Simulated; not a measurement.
# Mn2F6, PBE: a self-consistent calculation at fixed positions

Program: an electronic-structure code (development build), plane waves with its own PAW datasets. The cell is a known structure type with other elements put in, at an estimated volume. It was generated, and needn't be a real material.

## Input

Lengths are in Å, energies in eV and positions fractional. Keys for the starting density, mixing and convergence are left out.

```yaml
crystal:
  lattice:
    - [3.84203289, 0.0, 0.0]
    - [0.0, 3.84203289, 0.0]
    - [0.0, 0.0, 7.68406578]
  atoms:
    - { symbol: Mn, position: [0.0, 0.0, 0.0], spin: 4.0 }
    - { symbol: Mn, position: [0.0, 0.0, 0.5], spin: 4.0 }
    - { symbol: F, position: [0.5, 0.0, 0.0] }
    - { symbol: F, position: [0.5, 0.0, 0.5] }
    - { symbol: F, position: [0.0, 0.5, 0.0] }
    - { symbol: F, position: [0.0, 0.5, 0.5] }
    - { symbol: F, position: [0.0, 0.0, 0.25] }
    - { symbol: F, position: [0.0, 0.0, 0.75] }
kpoints:
  mp_grid: { grid: [5, 5, 3], shift: [0.5, 0.5, 0.5] }
magnetization:
  spin_polarized: true
scf:
  occupations: { method: gaussian, width: 0.0476 }
hamiltonian:
  pseudopotentials: { kind: paw }
  xc: pbe
basis:
  ecutwfc: 420
```

## Result

- Free energy: -12650.8785 eV per cell, -1581.3598 eV per atom (its zero depends on the PAW datasets)
- Energy extrapolated to zero smearing: -12650.8773 eV per cell
- Valence electrons: 72
- k-points at the start of the run: 12
- Spin: collinear
- Total spin moment of the cell: about 8.0 μB

Electrons near each atom are the smooth valence density's integral over a sphere (radii in Å: Mn 1.40, F 0.96). The spheres may overlap, only waves up to 11 Å⁻¹ are summed, and the values aren't ionic charges. The spin moments are the program's own, from other spheres that don't overlap.

| Atom | Electrons | Spin moment, μB |
|---|---|---|
| Mn 1 | 15.10 | 3.31 |
| Mn 2 | 15.10 | 3.31 |
| F 3 | 6.74 | 0.06 |
| F 4 | 6.74 | 0.06 |
| F 5 | 6.74 | 0.06 |
| F 6 | 6.74 | 0.06 |
| F 7 | 6.73 | 0.06 |
| F 8 | 6.73 | 0.06 |

Long-wave Fourier components of the smooth valence density, as the integral over the cell of the density times exp(-iG·r), in electrons:

| h k l | d, Å | Re | Im |
|---|---|---|---|
| 0 0 2 | 3.842 | 34.9 | 0.00 |
| 0 1 0 | 3.842 | 34.9 | 0.00 |
| 1 0 0 | 3.842 | 34.9 | 0.00 |
| 0 1 2 | 2.717 | 8.77 | 0.00 |
| 0 1 -2 | 2.717 | 8.77 | 0.00 |
| 1 0 2 | 2.717 | 8.77 | 0.00 |
| 1 0 -2 | 2.717 | 8.77 | 0.00 |
| 1 1 0 | 2.717 | 8.77 | 0.00 |
| 1 -1 0 | 2.717 | 8.77 | 0.00 |
| 1 1 2 | 2.218 | -9.94 | 0.00 |
| 1 1 -2 | 2.218 | -9.94 | 0.00 |
| 1 -1 2 | 2.218 | -9.94 | 0.00 |
| 1 -1 -2 | 2.218 | -9.94 | 0.00 |
| 0 0 4 | 1.921 | 37.3 | 0.00 |

This state isn't known to be the ground state.
